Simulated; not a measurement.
# Mn3Ru3Sn3, PBE with spin-orbit coupling: a self-consistent calculation at fixed positions

Program: an electronic-structure code (development build), plane waves with its own PAW datasets. The cell is a known structure type with other elements put in, at an estimated volume. It was generated, and needn't be a real material.

## Input

Lengths are in Å, energies in eV and positions fractional. Keys for the starting density, mixing and convergence are left out.

```yaml
crystal:
  lattice:
    - [6.662341, 0.0, 0.0]
    - [-3.33117, 5.769758, 0.0]
    - [0.0, 0.0, 3.695449]
  atoms:
    - { symbol: Mn, position: [0.594, 0.0, 0.5] }
    - { symbol: Mn, position: [0.406, 0.406, 0.5] }
    - { symbol: Mn, position: [0.0, 0.594, 0.5] }
    - { symbol: Ru, position: [0.257, 0.0, 0.0] }
    - { symbol: Ru, position: [0.743, 0.743, 0.0] }
    - { symbol: Ru, position: [0.0, 0.257, 0.0] }
    - { symbol: Sn, position: [0.0, 0.0, 0.5] }
    - { symbol: Sn, position: [0.3333, 0.6667, 0.0] }
    - { symbol: Sn, position: [0.6667, 0.3333, 0.0] }
kpoints:
  mp_grid: { grid: [3, 3, 5], shift: [0.0, 0.0, 0.5] }
magnetization:
  noncollinear: true
  spin_orbit: true
scf:
  occupations: { method: fermi_dirac }
hamiltonian:
  pseudopotentials: { kind: paw_fr }
  xc: pbe
basis:
  ecutwfc: 420
```

## Result

- Free energy: -47410.6087 eV per cell, -5267.8454 eV per atom (its zero depends on the PAW datasets)
- Energy extrapolated to zero smearing: -47410.2571 eV per cell
- Valence electrons: 135
- k-points at the start of the run: 12
- Spin: spinor wavefunctions, with every site's spin moment under 0.01 μB

Electrons near each atom are the smooth valence density's integral over a sphere (radii in Å: Mn 1.40, Ru 1.40, Sn 1.40). The spheres may overlap, only waves up to 11 Å⁻¹ are summed, and the values aren't ionic charges.

| Atom | Electrons |
|---|---|
| Mn 1 | 14.37 |
| Mn 2 | 14.37 |
| Mn 3 | 14.37 |
| Ru 4 | 15.39 |
| Ru 5 | 15.39 |
| Ru 6 | 15.39 |
| Sn 7 | 13.03 |
| Sn 8 | 12.77 |
| Sn 9 | 12.77 |

Long-wave Fourier components of the smooth valence density, as its integral over the cell times exp(-iG·r), in electrons:

| h k l | d, Å | Re | Im |
|---|---|---|---|
| 1 0 0 | 5.770 | 3.76 | 0.00 |
| 0 1 0 | 5.770 | 3.76 | 0.00 |
| 1 -1 0 | 5.770 | 3.75 | 0.00 |
| 0 0 1 | 3.695 | 8.83 | 0.00 |
| 1 1 0 | 3.331 | 0.93 | 0.44 |
| 2 -1 0 | 3.331 | 0.93 | -0.44 |
| 1 -2 0 | 3.331 | 0.93 | 0.44 |
| 0 1 1 | 3.112 | -0.73 | 0.00 |
| 0 1 -1 | 3.112 | -0.73 | 0.00 |
| 1 0 1 | 3.112 | -0.73 | 0.00 |
| 1 0 -1 | 3.112 | -0.73 | 0.00 |
| 1 -1 1 | 3.112 | -0.74 | 0.00 |
| 1 -1 -1 | 3.112 | -0.74 | 0.00 |
| 2 0 0 | 2.885 | 8.54 | 0.00 |

This state isn't known to be the ground state.
